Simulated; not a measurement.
# Si4Ir4Er4, a composed functional: a self-consistent calculation at fixed positions

Program: an electronic-structure code (development build), plane waves with its own PAW datasets. The cell is strained, with displaced atoms. It was generated, and needn't be a real material.

## Input

Lengths are in Å, energies in eV and positions fractional. Keys for the starting density, mixing and convergence are left out.

```yaml
crystal:
  lattice:
    - [6.605375, 0.157927, 0.123092]
    - [0.097535, 4.074278, 0.011107]
    - [0.136061, 0.019878, 7.703843]
  atoms:
    - { symbol: Si, position: [0.254701, 0.276445, 0.369909] }
    - { symbol: Si, position: [0.242188, 0.721217, 0.89805] }
    - { symbol: Si, position: [0.722877, 0.224181, 0.135251] }
    - { symbol: Si, position: [0.740591, 0.751206, 0.606078] }
    - { symbol: Ir, position: [0.173159, 0.207143, 0.056612] }
    - { symbol: Ir, position: [0.375446, 0.740515, 0.581952] }
    - { symbol: Ir, position: [0.646433, 0.287393, 0.483702] }
    - { symbol: Ir, position: [0.860055, 0.763381, 0.937759] }
    - { symbol: Er, position: [0.006922, 0.199404, 0.713292] }
    - { symbol: Er, position: [0.491347, 0.731419, 0.180439] }
    - { symbol: Er, position: [0.510014, 0.27741, 0.794012] }
    - { symbol: Er, position: [0.99371, 0.714619, 0.315834] }
kpoints:
  mp_grid: { grid: [3, 5, 3], shift: [0.0, 0.5, 0.5] }
magnetization:
  spin_polarized: false
scf:
  occupations: { method: fermi_dirac }
  lower_state_search: "off"
hamiltonian:
  pseudopotentials: { kind: paw }
  xc: { exchange: pbe, correlation: vwn5 }
basis:
  ecutwfc: 420
```

## Result

- Free energy: -99372.7402 eV per cell, -8281.0617 eV per atom (its zero depends on the PAW datasets)
- Energy extrapolated to zero smearing: -99371.7295 eV per cell
- Valence electrons: 172
- k-points at the start of the run: 23
- Spin: not polarised

Electrons near each atom are the smooth valence density's integral over a sphere (radii in Å: Si 1.40, Ir 1.40, Er 1.40). The spheres may overlap, only waves up to 11 Å⁻¹ are summed, and the values aren't ionic charges.

| Atom | Electrons |
|---|---|
| Si 1 | 3.61 |
| Si 2 | 3.97 |
| Si 3 | 3.55 |
| Si 4 | 4.13 |
| Ir 5 | 16.19 |
| Ir 6 | 16.20 |
| Ir 7 | 16.37 |
| Ir 8 | 16.09 |
| Er 9 | 20.28 |
| Er 10 | 20.34 |
| Er 11 | 20.48 |
| Er 12 | 20.25 |

Long-wave Fourier components of the smooth valence density, as its integral over the cell times exp(-iG·r), in electrons:

| h k l | d, Å | Re | Im |
|---|---|---|---|
| 0 0 1 | 7.700 | 1.28 | 8.07 |
| 1 0 0 | 6.596 | -3.86 | -0.33 |
| 1 0 1 | 5.101 | 3.64 | -7.52 |
| 1 0 -1 | 4.923 | 9.56 | -2.51 |
| 0 1 0 | 4.071 | -3.04 | 1.30 |
| 0 0 2 | 3.850 | -14.5 | -6.59 |
| 0 1 1 | 3.605 | 45.7 | 7.37 |
| 0 1 -1 | 3.593 | -33.5 | -5.30 |
| 1 1 0 | 3.541 | 9.11 | -1.81 |
| 1 -1 0 | 3.393 | 11.1 | -4.48 |
| 1 0 2 | 3.379 | -20.0 | 18.9 |
| 2 0 0 | 3.298 | 44.8 | 1.10 |
| 1 0 -2 | 3.274 | 14.0 | -12.6 |
| 1 1 1 | 3.245 | -25.9 | 9.09 |

This state isn't known to be the ground state.
